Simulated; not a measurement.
# SeRe2Si2, PBE: a self-consistent calculation at fixed positions

Program: an electronic-structure code (development build), plane waves with its own PAW datasets. The cell is disordered. It was generated, and needn't be a real material.

## Input

Lengths are in Å, energies in eV and positions fractional. Keys for the starting density, mixing and convergence are left out.

```yaml
crystal:
  lattice:
    - [5.192533, 0.599406, -0.003833]
    - [0.726477, 4.141663, -0.572766]
    - [-0.047063, -0.230993, 5.07081]
  atoms:
    - { symbol: Se, position: [0.19476, 0.812397, 0.583276] }
    - { symbol: Re, position: [0.298453, 0.273403, 0.013516] }
    - { symbol: Re, position: [0.567316, 0.151798, 0.510795] }
    - { symbol: Si, position: [0.971087, 0.377162, 0.44059] }
    - { symbol: Si, position: [0.846119, 0.791897, 0.055563] }
kpoints:
  mp_grid: { grid: [4, 5, 4], shift: [0.0, 0.5, 0.5] }
magnetization:
  spin_polarized: false
scf:
  occupations: { method: fermi_dirac }
  lower_state_search: "off"
hamiltonian:
  pseudopotentials: { kind: paw }
  xc: pbe
basis:
  ecutwfc: 420
```

## Result

- Free energy: -28470.3747 eV per cell, -5694.0749 eV per atom (its zero depends on the PAW datasets)
- Energy extrapolated to zero smearing: -28470.2779 eV per cell
- Valence electrons: 54
- k-points at the start of the run: 40
- Spin: not polarised

Electrons near each atom are the smooth valence density's integral over a sphere (radii in Å: Se 1.40, Re 1.40, Si 1.40). The spheres may overlap, only waves up to 11 Å⁻¹ are summed, and the values aren't ionic charges.

| Atom | Electrons |
|---|---|
| Se 1 | 15.00 |
| Re 2 | 13.24 |
| Re 3 | 13.30 |
| Si 4 | 3.27 |
| Si 5 | 2.93 |

Long-wave Fourier components of the smooth valence density, as its integral over the cell times exp(-iG·r), in electrons:

| h k l | d, Å | Re | Im |
|---|---|---|---|
| 1 0 0 | 5.011 | -5.91 | -16.7 |
| 0 0 1 | 4.989 | -11.8 | 4.79 |
| 0 1 0 | 4.002 | 8.44 | -6.81 |
| 1 1 0 | 3.678 | -0.63 | 13.3 |
| 1 0 1 | 3.605 | 6.96 | -1.72 |
| 1 0 -1 | 3.470 | -3.24 | -3.21 |
| 0 1 -1 | 3.447 | -3.71 | -11.7 |
| 1 1 -1 | 3.183 | -15.9 | -9.25 |
| 0 1 1 | 2.874 | -13.3 | -5.89 |
| 1 1 1 | 2.779 | -14.3 | 3.47 |
| 1 -1 0 | 2.767 | -6.71 | -11.7 |
| 1 -1 1 | 2.588 | 23.2 | 3.11 |
| 2 0 0 | 2.506 | -7.95 | -6.73 |
| 0 0 2 | 2.494 | 18.1 | -10.0 |

This state isn't known to be the ground state.
